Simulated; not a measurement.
# Na2Sc2Se4, PBEsol: a self-consistent calculation at fixed positions

Program: an electronic-structure code (development build), plane waves with its own PAW datasets. The cell is a slab in vacuum. It was generated, and needn't be a real material.

## Input

Lengths are in Å, energies in eV and positions fractional. Keys for the starting density, mixing and convergence are left out.

```yaml
crystal:
  lattice:
    - [6.709742, 0.0, 0.0]
    - [-2.447583, -7.031908, 0.0]
    - [0.0, 0.0, 19.36094868]
  atoms:
    - { symbol: Na, position: [0.751572, 0.99492, 0.44247711] }
    - { symbol: Na, position: [0.233817, 0.993885, 0.56097193] }
    - { symbol: Sc, position: [0.230202, 0.488131, 0.43902807] }
    - { symbol: Sc, position: [0.741012, 0.502497, 0.55554538] }
    - { symbol: Se, position: [0.97489, 0.725328, 0.44180627] }
    - { symbol: Se, position: [0.439517, 0.704407, 0.55596736] }
    - { symbol: Se, position: [0.499795, 0.286017, 0.44556526] }
    - { symbol: Se, position: [0.971887, 0.294326, 0.55123203] }
kpoints:
  mp_grid: { grid: [3, 3, 1], shift: [0.5, 0.0, 0.0] }
magnetization:
  spin_polarized: false
scf:
  occupations: { method: fermi_dirac }
  lower_state_search: "off"
hamiltonian:
  pseudopotentials: { kind: paw }
  xc: pbesol
efield:
  axis: 3
  dipole_correction: true
  amplitude: -0.214
basis:
  ecutwfc: 420
```

## Result

- Free energy: -28877.5442 eV per cell, -3609.6930 eV per atom (its zero depends on the PAW datasets)
- Energy extrapolated to zero smearing: -28877.5422 eV per cell
- Valence electrons: 104
- k-points at the start of the run: 5
- Spin: not polarised

Electrons near each atom are the smooth valence density's integral over a sphere (radii in Å: Na 1.40, Sc 1.40, Se 1.40). The spheres may overlap, only waves up to 11 Å⁻¹ are summed, and the values aren't ionic charges.

| Atom | Electrons |
|---|---|
| Na 1 | 8.18 |
| Na 2 | 8.16 |
| Sc 3 | 9.26 |
| Sc 4 | 9.35 |
| Se 5 | 14.92 |
| Se 6 | 14.90 |
| Se 7 | 14.93 |
| Se 8 | 15.00 |

Long-wave Fourier components of the smooth valence density, as its integral over the cell times exp(-iG·r), in electrons:

| h k l | d, Å | Re | Im |
|---|---|---|---|
| 0 0 1 | 19.361 | -96.4 | -0.60 |
| 0 0 2 | 9.681 | 75.5 | 0.97 |
| 0 1 0 | 7.032 | -16.5 | 0.26 |
| 0 1 1 | 6.609 | 15.0 | -0.36 |
| 0 1 -1 | 6.609 | 15.6 | 0.41 |
| 0 0 3 | 6.454 | -46.0 | -0.93 |
| 1 0 0 | 6.337 | 2.10 | -0.45 |
| 1 0 1 | 6.022 | -0.62 | -0.46 |
| 1 0 -1 | 6.022 | -3.29 | 0.94 |
| 1 -1 0 | 5.738 | -3.37 | -1.18 |
| 0 1 2 | 5.689 | -11.4 | 0.07 |
| 0 1 -2 | 5.689 | -12.6 | -1.59 |
| 1 -1 1 | 5.502 | -4.09 | -2.17 |
| 1 -1 -1 | 5.502 | 10.4 | 4.14 |

This state isn't known to be the ground state.
